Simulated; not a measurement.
# Sm2Sb2, a composed functional: a self-consistent calculation at fixed positions

Program: an electronic-structure code (development build), plane waves with its own PAW datasets. The cell is disordered. It was generated, and needn't be a real material.

## Input

Lengths are in Å, energies in eV and positions fractional. Keys for the starting density, mixing and convergence are left out.

```yaml
crystal:
  lattice:
    - [4.843865, 0.383282, -0.750189]
    - [-0.485615, 5.117063, -0.06592]
    - [-0.663076, 1.280467, 5.027091]
  atoms:
    - { symbol: Sm, position: [0.108428, 0.227932, 0.783857] }
    - { symbol: Sm, position: [0.279197, 0.635495, 0.249475] }
    - { symbol: Sb, position: [0.734794, 0.29347, 0.155768] }
    - { symbol: Sb, position: [0.582093, 0.817948, 0.77894] }
kpoints:
  mp_grid: { grid: [4, 4, 4], shift: [0.5, 0.0, 0.0] }
magnetization:
  spin_polarized: false
scf:
  occupations: { method: fermi_dirac, width: 0.0152 }
  lower_state_search: "off"
hamiltonian:
  pseudopotentials: { kind: paw }
  xc: { exchange: slater, correlation: lda }
basis:
  ecutwfc: 420
```

## Result

- Free energy: -28761.3821 eV per cell, -7190.3455 eV per atom (its zero depends on the PAW datasets)
- Energy extrapolated to zero smearing: -28761.3433 eV per cell
- Valence electrons: 62
- k-points at the start of the run: 32
- Spin: not polarised

Electrons near each atom are the smooth valence density's integral over a sphere (radii in Å: Sm 1.40, Sb 1.40). The spheres may overlap, only waves up to 11 Å⁻¹ are summed, and the values aren't ionic charges.

| Atom | Electrons |
|---|---|
| Sm 1 | 13.77 |
| Sm 2 | 13.78 |
| Sb 3 | 13.23 |
| Sb 4 | 13.18 |

Long-wave Fourier components of the smooth valence density, as its integral over the cell times exp(-iG·r), in electrons:

| h k l | d, Å | Re | Im |
|---|---|---|---|
| 0 1 0 | 4.979 | -4.68 | -3.60 |
| 0 0 1 | 4.902 | 11.5 | 1.57 |
| 1 0 0 | 4.751 | -4.32 | -1.77 |
| 0 1 1 | 4.028 | -0.23 | 9.32 |
| 1 0 -1 | 3.958 | -0.21 | 3.66 |
| 1 1 0 | 3.529 | 5.19 | -11.2 |
| 1 -1 -1 | 3.368 | 7.83 | -20.0 |
| 1 -1 0 | 3.353 | -7.14 | 20.2 |
| 0 1 -1 | 3.127 | -0.22 | -18.4 |
| 1 0 1 | 3.043 | -0.59 | 5.81 |
| 1 1 -1 | 2.885 | -12.3 | 22.0 |
| 1 1 1 | 2.844 | 17.3 | -28.0 |
| 0 2 0 | 2.490 | -19.2 | 0.61 |
| 0 2 1 | 2.482 | -13.3 | -2.51 |

This state isn't known to be the ground state.
